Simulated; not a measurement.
# Al16Si8, PBE: a self-consistent calculation at fixed positions

Program: an electronic-structure code (development build), plane waves with its own PAW datasets. The cell is disordered. It was generated, and needn't be a real material.

## Input

Lengths are in Å, energies in eV and positions fractional. Keys for the starting density, mixing and convergence are left out.

```yaml
crystal:
  lattice:
    - [8.120921, -1.185722, -0.450243]
    - [-0.166852, 5.870044, -0.881917]
    - [-0.249042, -0.326624, 7.774299]
  atoms:
    - { symbol: Al, position: [0.770434, 0.907665, 0.644289] }
    - { symbol: Al, position: [0.820985, 0.715259, 0.908411] }
    - { symbol: Al, position: [0.090654, 0.831319, 0.577637] }
    - { symbol: Al, position: [0.217853, 0.56148, 0.361291] }
    - { symbol: Al, position: [0.52419, 0.57692, 0.359525] }
    - { symbol: Al, position: [0.097045, 0.432396, 0.915754] }
    - { symbol: Al, position: [0.752096, 0.517123, 0.167415] }
    - { symbol: Al, position: [0.902507, 0.914992, 0.33876] }
    - { symbol: Al, position: [0.122354, 0.793839, 0.154107] }
    - { symbol: Al, position: [0.197633, 0.177194, 0.451536] }
    - { symbol: Al, position: [0.984797, 0.110422, 0.065512] }
    - { symbol: Al, position: [0.702558, 0.152366, 0.926506] }
    - { symbol: Al, position: [0.38363, 0.684337, 0.982912] }
    - { symbol: Al, position: [0.474418, 0.988886, 0.608337] }
    - { symbol: Al, position: [0.415163, 0.582235, 0.656118] }
    - { symbol: Al, position: [0.301737, 0.224843, 0.153671] }
    - { symbol: Si, position: [0.312196, 0.244613, 0.776531] }
    - { symbol: Si, position: [0.932024, 0.487331, 0.656385] }
    - { symbol: Si, position: [0.655606, 0.889966, 0.134595] }
    - { symbol: Si, position: [0.185503, 0.922372, 0.887871] }
    - { symbol: Si, position: [0.648278, 0.379146, 0.70059] }
    - { symbol: Si, position: [0.682006, 0.136343, 0.425046] }
    - { symbol: Si, position: [0.935127, 0.338964, 0.349123] }
    - { symbol: Si, position: [0.41361, 0.923592, 0.285998] }
kpoints:
  mp_grid: { grid: [3, 3, 3], shift: [0.5, 0.0, 0.5] }
magnetization:
  spin_polarized: false
scf:
  occupations: { method: fermi_dirac, width: 0.0297 }
  lower_state_search: "off"
hamiltonian:
  pseudopotentials: { kind: paw }
  xc: pbe
basis:
  ecutwfc: 420
```

## Result

- Free energy: -13675.3799 eV per cell, -569.8075 eV per atom (its zero depends on the PAW datasets)
- Energy extrapolated to zero smearing: -13675.3646 eV per cell
- Valence electrons: 80
- k-points at the start of the run: 14
- Spin: not polarised

Electrons near each atom are the smooth valence density's integral over a sphere (radii in Å: Al 1.40, Si 1.40). The spheres may overlap, only waves up to 11 Å⁻¹ are summed, and the values aren't ionic charges.

| Atom | Electrons |
|---|---|
| Al 1 | 2.26 |
| Al 2 | 2.46 |
| Al 3 | 2.47 |
| Al 4 | 2.59 |
| Al 5 | 2.29 |
| Al 6 | 2.39 |
| Al 7 | 2.37 |
| Al 8 | 2.67 |
| Al 9 | 2.66 |
| Al 10 | 2.41 |
| Al 11 | 2.61 |
| Al 12 | 2.34 |
| Al 13 | 2.40 |
| Al 14 | 2.57 |
| Al 15 | 2.46 |
| Al 16 | 2.40 |
| Si 17 | 3.64 |
| Si 18 | 3.60 |
| Si 19 | 3.81 |
| Si 20 | 3.73 |
| Si 21 | 3.72 |
| Si 22 | 3.82 |
| Si 23 | 3.76 |
| Si 24 | 3.88 |

Long-wave Fourier components of the smooth valence density, as its integral over the cell times exp(-iG·r), in electrons:

| h k l | d, Å | Re | Im |
|---|---|---|---|
| 1 0 0 | 8.057 | 0.73 | 0.08 |
| 0 0 1 | 7.595 | -1.90 | -1.62 |
| 1 0 -1 | 5.872 | 0.79 | -1.42 |
| 0 1 0 | 5.735 | 3.18 | -0.14 |
| 1 0 1 | 5.236 | 2.15 | -2.21 |
| 1 -1 0 | 5.132 | -2.91 | 0.16 |
| 0 1 -1 | 5.109 | -0.58 | 6.57 |
| 1 -1 1 | 4.489 | 8.26 | 0.95 |
| 1 1 0 | 4.317 | -0.89 | -1.22 |
| 0 1 1 | 4.182 | 3.18 | -0.82 |
| 1 1 -1 | 4.159 | 1.61 | -1.23 |
| 1 -1 -1 | 4.049 | -2.19 | -1.52 |
| 2 0 0 | 4.029 | -3.42 | -0.30 |
| 0 0 2 | 3.797 | -2.77 | 0.83 |

This state isn't known to be the ground state.
